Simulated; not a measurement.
# I4Zr2Dy, PBE: a self-consistent calculation at fixed positions

Program: an electronic-structure code (development build), plane waves with its own PAW datasets. The cell is a crystal's, with a point defect. It was generated, and needn't be a real material.

## Input

Lengths are in Å, energies in eV and positions fractional. Keys for the starting density, mixing and convergence are left out.

```yaml
crystal:
  lattice:
    - [-0.00041, 0.01054, 6.336968]
    - [6.325703, 0.045426, -0.000409]
    - [3.205715, 5.925377, -3.158807]
  atoms:
    - { symbol: I, position: [0.113303, 0.10338, 0.230481] }
    - { symbol: I, position: [0.875574, 0.904105, 0.759036] }
    - { symbol: I, position: [0.385719, 0.333883, 0.765324] }
    - { symbol: I, position: [0.616099, 0.658604, 0.235386] }
    - { symbol: Zr, position: [0.251784, 0.001929, 0.993275] }
    - { symbol: Zr, position: [0.74068, 0.004549, 0.00224] }
    - { symbol: Dy, position: [0.458951, 0.783009, 0.641896] }
kpoints:
  mp_grid: { grid: [3, 3, 3], shift: [0.0, 0.0, 0.5] }
magnetization:
  spin_polarized: false
scf:
  occupations: { method: fermi_dirac }
  lower_state_search: "off"
hamiltonian:
  pseudopotentials: { kind: paw }
  xc: pbe
basis:
  ecutwfc: 420
```

## Result

- Free energy: -49018.4415 eV per cell, -7002.6345 eV per atom (its zero depends on the PAW datasets)
- Energy extrapolated to zero smearing: -49018.0141 eV per cell
- Valence electrons: 112
- k-points at the start of the run: 14
- Spin: not polarised

Electrons near each atom are the smooth valence density's integral over a sphere (radii in Å: I 1.40, Zr 1.40, Dy 1.40). The spheres may overlap, only waves up to 11 Å⁻¹ are summed, and the values aren't ionic charges.

| Atom | Electrons |
|---|---|
| I 1 | 15.44 |
| I 2 | 15.42 |
| I 3 | 15.53 |
| I 4 | 15.35 |
| Zr 5 | 10.73 |
| Zr 6 | 10.81 |
| Dy 7 | 18.23 |

Long-wave Fourier components of the smooth valence density, as its integral over the cell times exp(-iG·r), in electrons:

| h k l | d, Å | Re | Im |
|---|---|---|---|
| 0 0 1 | 5.907 | 14.1 | 13.8 |
| 0 1 1 | 5.610 | 12.3 | -7.46 |
| 1 0 0 | 5.592 | -17.7 | -3.48 |
| 1 0 -1 | 5.577 | 6.11 | 15.6 |
| 0 1 0 | 5.543 | 30.9 | 15.4 |
| 1 -1 -1 | 4.477 | 14.5 | -3.09 |
| 1 1 0 | 4.476 | 0.88 | -15.8 |
| 1 1 1 | 3.590 | -34.7 | 8.09 |
| 1 -1 -2 | 3.582 | -57.7 | -8.17 |
| 1 -1 0 | 3.555 | 37.7 | 13.4 |
| 1 1 -1 | 3.546 | 32.7 | 8.41 |
| 0 1 2 | 3.365 | 21.2 | -5.96 |
| 1 0 1 | 3.350 | 10.4 | -9.19 |
| 1 0 -2 | 3.340 | 5.23 | -11.8 |

This state isn't known to be the ground state.
